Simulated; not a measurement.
# Ba2Cu4O4, a composed functional: a self-consistent calculation at fixed positions

Program: an electronic-structure code (development build), plane waves with its own PAW datasets. The cell matches entry 2002215 of the Crystallography Open Database, at 1.016 times its volume per atom.

## Input

Lengths are in Å, energies in eV and positions fractional. Keys for the starting density, mixing and convergence are left out.

```yaml
crystal:
  lattice:
    - [0.0, 5.753095, 0.0]
    - [5.753095, 0.0, 0.0]
    - [2.876548, 2.876548, -5.059345]
  atoms:
    - { symbol: Ba, position: [0.875, 0.125, 0.75] }
    - { symbol: Ba, position: [0.125, 0.875, 0.25] }
    - { symbol: Cu, position: [0.5, 0.5, 0.0] }
    - { symbol: Cu, position: [0.5, 0.0, 0.5] }
    - { symbol: Cu, position: [0.0, 0.5, 0.0] }
    - { symbol: Cu, position: [0.5, 0.5, 0.5] }
    - { symbol: O, position: [0.385, 0.135, 0.73] }
    - { symbol: O, position: [0.135, 0.385, 0.23] }
    - { symbol: O, position: [0.615, 0.865, 0.27] }
    - { symbol: O, position: [0.865, 0.615, 0.77] }
kpoints:
  mp_grid: { grid: [2, 2, 2], shift: [0, 0, 0] }
magnetization:
  spin_polarized: false
scf:
  occupations: { method: cold, width: 0.0276 }
hamiltonian:
  pseudopotentials: { kind: paw }
  xc:
    exchange: hjs_pbesol
    correlation: pbesol
    exx: { coeff: 0.165, omega: 0.195 }
basis:
  ecutwfc: 420
```

## Result

The hybrid ran on the mesh above. Its free energy and density were then corrected to a 4×4×4 mesh, by adding the change that a PBEsol run showed between the two meshes.

- Free energy: -40394.1243 eV per cell, -4039.4124 eV per atom (its zero depends on the PAW datasets)
- Valence electrons: 120
- k-points at the start of the run: 4
- Spin: not polarised

Electrons near each atom are the smooth valence density's integral over a sphere (radii in Å: Ba 1.40, Cu 1.40, O 0.95). The spheres may overlap, only waves up to 11 Å⁻¹ are summed, and the values aren't ionic charges.

| Atom | Electrons |
|---|---|
| Ba 1 | 7.37 |
| Ba 2 | 7.37 |
| Cu 3 | 19.07 |
| Cu 4 | 19.07 |
| Cu 5 | 19.07 |
| Cu 6 | 19.07 |
| O 7 | 5.67 |
| O 8 | 5.67 |
| O 9 | 5.67 |
| O 10 | 5.67 |

Long-wave Fourier components of the smooth valence density, as its integral over the cell times exp(-iG·r), in electrons:

| h k l | d, Å | Re | Im |
|---|---|---|---|
| 0 1 0 | 5.001 | -26.0 | 0.00 |
| 0 1 1 | 5.001 | -26.0 | 0.00 |
| 1 0 0 | 5.001 | -26.0 | 0.00 |
| 1 0 1 | 5.001 | 26.0 | 0.00 |
| 1 1 0 | 3.170 | -10.9 | 0.00 |
| 1 1 2 | 3.170 | 10.9 | 0.00 |
| 1 -1 1 | 3.170 | 10.9 | 0.00 |
| 1 -1 -1 | 3.170 | -10.9 | 0.00 |
| 0 1 2 | 2.910 | -35.5 | 0.00 |
| 0 1 -1 | 2.910 | -35.5 | 0.00 |
| 1 0 2 | 2.910 | -35.5 | 0.00 |
| 1 0 -1 | 2.910 | 35.5 | 0.00 |
| 0 2 1 | 2.877 | 23.9 | 0.00 |
| 2 0 1 | 2.877 | -23.9 | 0.00 |

This state isn't known to be the ground state.
